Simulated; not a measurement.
# Au4Eu4In4, PBE: a self-consistent calculation at fixed positions

Program: an electronic-structure code (development build), plane waves with its own PAW datasets. The cell is strained, with displaced atoms. It was generated, and needn't be a real material.

## Input

Lengths are in Å, energies in eV and positions fractional. Keys for the starting density, mixing and convergence are left out.

```yaml
crystal:
  lattice:
    - [7.068337, 0.119622, -0.160808]
    - [0.074796, 4.580432, 0.097948]
    - [-0.179354, 0.174718, 8.212115]
  atoms:
    - { symbol: Au, position: [0.227992, 0.334729, 0.372499] }
    - { symbol: Au, position: [0.215238, 0.72522, 0.859656] }
    - { symbol: Au, position: [0.780935, 0.285199, 0.17683] }
    - { symbol: Au, position: [0.750506, 0.753998, 0.618603] }
    - { symbol: Eu, position: [0.026293, 0.312693, 0.649307] }
    - { symbol: Eu, position: [0.493152, 0.794552, 0.247916] }
    - { symbol: Eu, position: [0.511611, 0.202771, 0.833676] }
    - { symbol: Eu, position: [0.98257, 0.792913, 0.314091] }
    - { symbol: In, position: [0.124285, 0.157492, 0.02539] }
    - { symbol: In, position: [0.338616, 0.750757, 0.580562] }
    - { symbol: In, position: [0.643388, 0.289983, 0.445734] }
    - { symbol: In, position: [0.876738, 0.663249, 0.949383] }
kpoints:
  mp_grid: { grid: [3, 4, 3], shift: [0.0, 0.0, 0.0] }
magnetization:
  spin_polarized: false
scf:
  occupations: { method: fermi_dirac }
  lower_state_search: "off"
hamiltonian:
  pseudopotentials: { kind: paw }
  xc: pbe
basis:
  ecutwfc: 420
```

## Result

- Free energy: -110031.9695 eV per cell, -9169.3308 eV per atom (its zero depends on the PAW datasets)
- Energy extrapolated to zero smearing: -110030.3196 eV per cell
- Valence electrons: 196
- k-points at the start of the run: 19
- Spin: not polarised

Electrons near each atom are the smooth valence density's integral over a sphere (radii in Å: Au 1.40, Eu 1.40, In 1.40). The spheres may overlap, only waves up to 11 Å⁻¹ are summed, and the values aren't ionic charges.

| Atom | Electrons |
|---|---|
| Au 1 | 18.05 |
| Au 2 | 18.17 |
| Au 3 | 18.13 |
| Au 4 | 18.00 |
| Eu 5 | 14.96 |
| Eu 6 | 14.86 |
| Eu 7 | 14.75 |
| Eu 8 | 14.98 |
| In 9 | 11.72 |
| In 10 | 11.78 |
| In 11 | 11.83 |
| In 12 | 11.73 |

Long-wave Fourier components of the smooth valence density, as its integral over the cell times exp(-iG·r), in electrons:

| h k l | d, Å | Re | Im |
|---|---|---|---|
| 0 0 1 | 8.200 | -12.1 | -3.14 |
| 1 0 0 | 7.060 | 12.6 | -0.93 |
| 1 0 -1 | 5.475 | -1.89 | -2.06 |
| 1 0 1 | 5.233 | 16.8 | -3.51 |
| 0 1 0 | 4.575 | -9.47 | 3.47 |
| 0 0 2 | 4.100 | -12.1 | 10.7 |
| 0 1 1 | 4.072 | -4.74 | -4.46 |
| 0 1 -1 | 3.923 | 20.3 | -0.59 |
| 1 1 0 | 3.902 | -5.44 | -0.94 |
| 1 -1 0 | 3.780 | -11.4 | -0.98 |
| 1 0 -2 | 3.618 | -23.2 | 3.30 |
| 1 1 1 | 3.540 | 3.49 | -11.1 |
| 2 0 0 | 3.530 | -13.1 | -6.63 |
| 1 -1 -1 | 3.515 | -17.5 | -12.6 |

This state isn't known to be the ground state.
